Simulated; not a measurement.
# Se2PtRb2, r2SCAN: a self-consistent calculation at fixed positions

Program: an electronic-structure code (development build), plane waves with its own PAW datasets. The cell is a known structure type with other elements put in, then strained and with its atoms displaced. It was generated, and needn't be a real material.

## Input

Lengths are in Å, energies in eV and positions fractional. Keys for the starting density, mixing and convergence are left out.

```yaml
crystal:
  lattice:
    - [0.00239, 0.016656, 3.715747]
    - [4.861748, -3.651224, 1.844343]
    - [4.973808, 3.805333, -1.837862]
  atoms:
    - { symbol: Se, position: [0.729579, 0.751347, 0.181928] }
    - { symbol: Se, position: [0.267688, 0.205574, 0.787554] }
    - { symbol: Pt, position: [0.030576, 0.015093, 0.9696] }
    - { symbol: Rb, position: [0.435936, 0.688215, 0.67482] }
    - { symbol: Rb, position: [0.533018, 0.289059, 0.304594] }
kpoints:
  mp_grid: { grid: [5, 3, 3], shift: [0.0, 0.5, 0.5] }
magnetization:
  spin_polarized: false
scf:
  occupations: { method: fermi_dirac }
  lower_state_search: "off"
hamiltonian:
  pseudopotentials: { kind: paw }
  xc: r2scan
basis:
  ecutwfc: 500
```

## Result

- Free energy: -30052.9605 eV per cell, -6010.5921 eV per atom (its zero depends on the PAW datasets)
- Energy extrapolated to zero smearing: -30052.9603 eV per cell
- Valence electrons: 68
- k-points at the start of the run: 23
- Spin: not polarised

Electrons near each atom are the smooth valence density's integral over a sphere (radii in Å: Se 1.40, Pt 1.40, Rb 1.40). The spheres may overlap, only waves up to 11 Å⁻¹ are summed, and the values aren't ionic charges.

| Atom | Electrons |
|---|---|
| Se 1 | 15.16 |
| Se 2 | 15.68 |
| Pt 3 | 17.39 |
| Rb 4 | 7.48 |
| Rb 5 | 7.49 |

Long-wave Fourier components of the smooth valence density, as the integral over the cell of the density times exp(-iG·r), in electrons:

| h k l | d, Å | Re | Im |
|---|---|---|---|
| 0 0 1 | 6.039 | 19.3 | 3.51 |
| 0 1 0 | 5.861 | 15.3 | -1.21 |
| 0 1 1 | 4.916 | 31.4 | 6.28 |
| 0 1 -1 | 3.735 | 0.75 | -4.43 |
| 1 1 0 | 3.477 | -6.22 | -5.98 |
| 1 0 -1 | 3.474 | -10.9 | -2.54 |
| 1 0 0 | 3.339 | 0.07 | -3.16 |
| 1 1 -1 | 3.315 | -6.58 | -6.82 |
| 0 1 2 | 3.036 | 28.1 | 8.08 |
| 0 0 2 | 3.019 | -12.5 | 0.05 |
| 0 2 1 | 2.968 | 16.7 | 1.14 |
| 0 2 0 | 2.931 | -15.9 | -8.47 |
| 1 1 1 | 2.781 | 7.80 | -1.57 |
| 1 0 -2 | 2.765 | 4.53 | -3.73 |

This state isn't known to be the ground state.
